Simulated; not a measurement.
# S4GaInCd, PBE: a self-consistent calculation at fixed positions

Program: an electronic-structure code (development build), plane waves with its own PAW datasets. The cell is disordered. It was generated, and needn't be a real material.

## Input

Lengths are in Å, energies in eV and positions fractional. Keys for the starting density, mixing and convergence are left out.

```yaml
crystal:
  lattice:
    - [6.879328, -0.658633, 0.202482]
    - [0.099115, 5.525308, -0.16971]
    - [-0.08198, 0.513301, 4.86031]
  atoms:
    - { symbol: S, position: [0.241216, 0.297616, 0.931578] }
    - { symbol: S, position: [0.551088, 0.018667, 0.468881] }
    - { symbol: Ga, position: [0.376318, 0.534057, 0.410244] }
    - { symbol: In, position: [0.108013, 0.006457, 0.457531] }
    - { symbol: Cd, position: [0.686989, 0.314553, 0.942181] }
    - { symbol: S, position: [0.925295, 0.493764, 0.42592] }
    - { symbol: S, position: [0.874645, 0.827707, 0.973541] }
kpoints:
  mp_grid: { grid: [3, 4, 4], shift: [0.5, 0.5, 0.5] }
magnetization:
  spin_polarized: false
scf:
  occupations: { method: fermi_dirac }
  lower_state_search: "off"
hamiltonian:
  pseudopotentials: { kind: paw }
  xc: pbe
basis:
  ecutwfc: 420
```

## Result

- Free energy: -21241.7792 eV per cell, -3034.5399 eV per atom (its zero depends on the PAW datasets)
- Energy extrapolated to zero smearing: -21241.6864 eV per cell
- Valence electrons: 70
- k-points at the start of the run: 24
- Spin: not polarised

Electrons near each atom are the smooth valence density's integral over a sphere (radii in Å: S 1.32, Ga 1.40, In 1.40, Cd 1.40). The spheres may overlap, only waves up to 11 Å⁻¹ are summed, and the values aren't ionic charges.

| Atom | Electrons |
|---|---|
| S 1 | 5.02 |
| S 2 | 4.98 |
| Ga 3 | 11.51 |
| In 4 | 11.13 |
| Cd 5 | 18.39 |
| S 6 | 4.98 |
| S 7 | 4.96 |

Long-wave Fourier components of the smooth valence density, as its integral over the cell times exp(-iG·r), in electrons:

| h k l | d, Å | Re | Im |
|---|---|---|---|
| 1 0 0 | 6.892 | -3.02 | 3.82 |
| 0 1 0 | 5.497 | -6.43 | -15.1 |
| 0 0 1 | 4.874 | -3.15 | -2.77 |
| 1 -1 0 | 4.472 | 2.30 | -9.25 |
| 1 1 0 | 4.141 | 19.6 | 3.68 |
| 1 0 1 | 3.995 | -11.3 | 21.1 |
| 1 0 -1 | 3.964 | 5.29 | 21.9 |
| 0 1 1 | 3.790 | 1.22 | -12.5 |
| 0 1 -1 | 3.519 | -11.6 | -15.0 |
| 2 0 0 | 3.446 | -7.02 | -5.45 |
| 1 -1 -1 | 3.390 | -15.0 | -6.51 |
| 1 1 1 | 3.256 | 2.30 | 3.70 |
| 1 -1 1 | 3.208 | -3.39 | -15.4 |
| 1 1 -1 | 3.065 | 1.75 | 4.34 |

This state isn't known to be the ground state.
